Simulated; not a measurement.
# FeF6Rb2K, PBE: a self-consistent calculation at fixed positions

Program: an electronic-structure code (development build), plane waves with its own PAW datasets. The cell matches entry 1518173 of the Crystallography Open Database, at 0.980 times its volume per atom.

## Input

Lengths are in Å, energies in eV and positions fractional. Keys for the starting density, mixing and convergence are left out.

```yaml
crystal:
  lattice:
    - [0.0, 4.404502, 4.404502]
    - [4.404502, 0.0, 4.404502]
    - [4.404502, 4.404502, 0.0]
  atoms:
    - { symbol: Fe, position: [0.0, 0.0, 0.0] }
    - { symbol: F, position: [0.7843, 0.2157, 0.2157] }
    - { symbol: F, position: [0.2157, 0.7843, 0.2157] }
    - { symbol: F, position: [0.2157, 0.7843, 0.7843] }
    - { symbol: F, position: [0.7843, 0.2157, 0.7843] }
    - { symbol: F, position: [0.2157, 0.2157, 0.7843] }
    - { symbol: F, position: [0.7843, 0.7843, 0.2157] }
    - { symbol: Rb, position: [0.25, 0.25, 0.25] }
    - { symbol: Rb, position: [0.75, 0.75, 0.75] }
    - { symbol: K, position: [0.5, 0.5, 0.5] }
kpoints:
  mp_grid: { grid: [4, 4, 4], shift: [0.0, 0.0, 0.0] }
magnetization:
  spin_polarized: false
scf:
  occupations: { method: fermi_dirac }
  lower_state_search: "off"
hamiltonian:
  pseudopotentials: { kind: paw }
  xc: pbe
basis:
  ecutwfc: 420
```

## Result

- Free energy: -17411.4970 eV per cell, -1741.1497 eV per atom (its zero depends on the PAW datasets)
- Energy extrapolated to zero smearing: -17411.3631 eV per cell
- Valence electrons: 85
- k-points at the start of the run: 8
- Spin: not polarised

Electrons near each atom are the smooth valence density's integral over a sphere (radii in Å: Fe 1.40, F 0.96, Rb 1.40, K 1.40). The spheres may overlap, only waves up to 11 Å⁻¹ are summed, and the values aren't ionic charges.

| Atom | Electrons |
|---|---|
| Fe 1 | 16.66 |
| F 2 | 6.70 |
| F 3 | 6.70 |
| F 4 | 6.70 |
| F 5 | 6.70 |
| F 6 | 6.70 |
| F 7 | 6.70 |
| Rb 8 | 7.44 |
| Rb 9 | 7.44 |
| K 10 | 7.94 |

Long-wave Fourier components of the smooth valence density, as its integral over the cell times exp(-iG·r), in electrons:

| h k l | d, Å | Re | Im |
|---|---|---|---|
| 0 0 1 | 5.086 | 15.1 | 0.00 |
| 0 1 0 | 5.086 | 15.1 | 0.00 |
| 1 0 0 | 5.086 | 15.1 | 0.00 |
| 1 1 1 | 5.086 | 15.1 | 0.00 |
| 0 1 1 | 4.404 | 21.7 | 0.00 |
| 1 0 1 | 4.404 | 21.7 | 0.00 |
| 1 1 0 | 4.404 | 21.7 | 0.00 |
| 0 1 -1 | 3.115 | 16.2 | 0.00 |
| 1 0 -1 | 3.115 | 16.2 | 0.00 |
| 1 1 2 | 3.115 | 16.2 | 0.00 |
| 1 2 1 | 3.115 | 16.2 | 0.00 |
| 1 -1 0 | 3.115 | 16.2 | 0.00 |
| 2 1 1 | 3.115 | 16.2 | 0.00 |
| 1 2 2 | 2.656 | 4.15 | 0.00 |

This state isn't known to be the ground state.
